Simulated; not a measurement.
# K2Zn2Sb2, PBE0: a self-consistent calculation at fixed positions

Program: an electronic-structure code (development build), plane waves with its own PAW datasets. The cell is strained, with displaced atoms. It was generated, and needn't be a real material.

## Input

Lengths are in Å, energies in eV and positions fractional. Keys for the starting density, mixing and convergence are left out.

```yaml
crystal:
  lattice:
    - [4.585215, 0.004462, 0.006149]
    - [-2.288744, 3.957934, -0.007371]
    - [0.014221, -0.011474, 10.624004]
  atoms:
    - { symbol: K, position: [0.033634, 0.012159, 0.008279] }
    - { symbol: K, position: [0.94643, 0.960859, 0.483771] }
    - { symbol: Zn, position: [0.279007, 0.679368, 0.742714] }
    - { symbol: Zn, position: [0.702305, 0.375117, 0.233861] }
    - { symbol: Sb, position: [0.336832, 0.624466, 0.244945] }
    - { symbol: Sb, position: [0.684131, 0.332382, 0.747923] }
kpoints:
  mp_grid: { grid: [3, 3, 1], shift: [0, 0, 0] }
magnetization:
  spin_polarized: false
scf:
  occupations: { method: fermi_dirac }
hamiltonian:
  pseudopotentials: { kind: paw }
  xc: pbe0
basis:
  ecutwfc: 420
```

## Result

The hybrid ran on the mesh above. Its free energy and density were then corrected to a 5×5×2 mesh, by adding the change that a PBE run showed between the two meshes.

- Free energy: -22693.8747 eV per cell, -3782.3125 eV per atom (its zero depends on the PAW datasets)
- Valence electrons: 72
- k-points at the start of the run: 5
- Spin: not polarised

Electrons near each atom are the smooth valence density's integral over a sphere (radii in Å: K 1.40, Zn 1.40, Sb 1.40). The spheres may overlap, only waves up to 11 Å⁻¹ are summed, and the values aren't ionic charges.

| Atom | Electrons |
|---|---|
| K 1 | 7.83 |
| K 2 | 7.82 |
| Zn 3 | 11.23 |
| Zn 4 | 11.21 |
| Sb 5 | 13.25 |
| Sb 6 | 13.24 |

Long-wave Fourier components of the smooth valence density, as the integral over the cell of the density times exp(-iG·r), in electrons:

| h k l | d, Å | Re | Im |
|---|---|---|---|
| 0 0 1 | 10.624 | 0.94 | -1.16 |
| 0 0 2 | 5.312 | -31.6 | -3.49 |
| 1 0 0 | 3.972 | -2.75 | 1.15 |
| 1 -1 0 | 3.965 | -8.93 | -1.20 |
| 0 1 0 | 3.960 | -11.8 | 1.10 |
| 1 0 1 | 3.722 | -0.57 | -0.89 |
| 1 -1 1 | 3.719 | 4.88 | -9.89 |
| 1 0 -1 | 3.719 | 0.38 | -3.69 |
| 0 1 -1 | 3.713 | -2.13 | -6.45 |
| 1 -1 -1 | 3.711 | -5.06 | 5.91 |
| 0 1 1 | 3.708 | 1.20 | 1.27 |
| 0 0 3 | 3.541 | -1.85 | -2.99 |
| 1 0 2 | 3.183 | 22.9 | 1.94 |
| 1 -1 2 | 3.183 | 28.2 | 2.88 |

This state isn't known to be the ground state.
